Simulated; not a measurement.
# Hf2F12Pb2, PBE: a self-consistent calculation at fixed positions

Program: an electronic-structure code (development build), plane waves with its own PAW datasets. The cell is disordered. It was generated, and needn't be a real material.

## Input

Lengths are in Å, energies in eV and positions fractional. Keys for the starting density, mixing and convergence are left out.

```yaml
crystal:
  lattice:
    - [5.965492, 0.36072, -0.421115]
    - [0.040834, 6.077468, 0.68156]
    - [1.058318, -0.519785, 6.548631]
  atoms:
    - { symbol: Hf, position: [0.17725, 0.696106, 0.019343] }
    - { symbol: Hf, position: [0.651656, 0.016629, 0.045813] }
    - { symbol: F, position: [0.652658, 0.605237, 0.878079] }
    - { symbol: F, position: [0.826051, 0.108627, 0.552271] }
    - { symbol: F, position: [0.462596, 0.37105, 0.856918] }
    - { symbol: F, position: [0.171433, 0.256906, 0.854982] }
    - { symbol: F, position: [0.691703, 0.74492, 0.3784] }
    - { symbol: F, position: [0.402006, 0.922857, 0.408468] }
    - { symbol: F, position: [0.958232, 0.606744, 0.456918] }
    - { symbol: F, position: [0.520796, 0.828143, 0.700512] }
    - { symbol: F, position: [0.988141, 0.46873, 0.714448] }
    - { symbol: F, position: [0.874664, 0.388753, 0.980265] }
    - { symbol: F, position: [0.696685, 0.429833, 0.237758] }
    - { symbol: F, position: [0.522178, 0.148739, 0.66246] }
    - { symbol: Pb, position: [0.112571, 0.191222, 0.253108] }
    - { symbol: Pb, position: [0.369559, 0.515385, 0.510454] }
kpoints:
  mp_grid: { grid: [3, 3, 3], shift: [0.5, 0.5, 0.5] }
magnetization:
  spin_polarized: false
scf:
  occupations: { method: fermi_dirac }
  lower_state_search: "off"
hamiltonian:
  pseudopotentials: { kind: paw }
  xc: pbe
basis:
  ecutwfc: 420
```

## Result

- Free energy: -64930.7050 eV per cell, -4058.1691 eV per atom (its zero depends on the PAW datasets)
- Energy extrapolated to zero smearing: -64930.4600 eV per cell
- Valence electrons: 164
- k-points at the start of the run: 14
- Spin: not polarised

Electrons near each atom are the smooth valence density's integral over a sphere (radii in Å: Hf 1.40, F 0.96, Pb 1.40). The spheres may overlap, only waves up to 11 Å⁻¹ are summed, and the values aren't ionic charges.

| Atom | Electrons |
|---|---|
| Hf 1 | 23.31 |
| Hf 2 | 23.24 |
| F 3 | 6.53 |
| F 4 | 6.53 |
| F 5 | 6.59 |
| F 6 | 6.58 |
| F 7 | 6.55 |
| F 8 | 6.59 |
| F 9 | 6.53 |
| F 10 | 6.54 |
| F 11 | 6.52 |
| F 12 | 6.57 |
| F 13 | 6.59 |
| F 14 | 6.54 |
| Pb 15 | 11.80 |
| Pb 16 | 11.75 |

Long-wave Fourier components of the smooth valence density, as its integral over the cell times exp(-iG·r), in electrons:

| h k l | d, Å | Re | Im |
|---|---|---|---|
| 0 0 1 | 6.628 | 23.0 | -0.55 |
| 0 1 0 | 6.103 | -7.02 | 3.85 |
| 1 0 0 | 5.960 | -11.6 | 3.59 |
| 1 0 1 | 4.626 | 7.60 | -9.17 |
| 0 1 1 | 4.554 | 9.98 | -8.39 |
| 0 1 -1 | 4.427 | 0.80 | 13.9 |
| 1 1 0 | 4.389 | -11.6 | 11.2 |
| 1 0 -1 | 4.260 | 2.27 | 9.55 |
| 1 -1 0 | 4.149 | -27.0 | 20.6 |
| 1 1 1 | 3.804 | -0.76 | 11.1 |
| 1 -1 1 | 3.579 | -23.7 | -0.29 |
| 1 1 -1 | 3.530 | 12.3 | 20.2 |
| 1 -1 -1 | 3.458 | -19.9 | 1.71 |
| 0 0 2 | 3.314 | 30.2 | 1.41 |

This state isn't known to be the ground state.
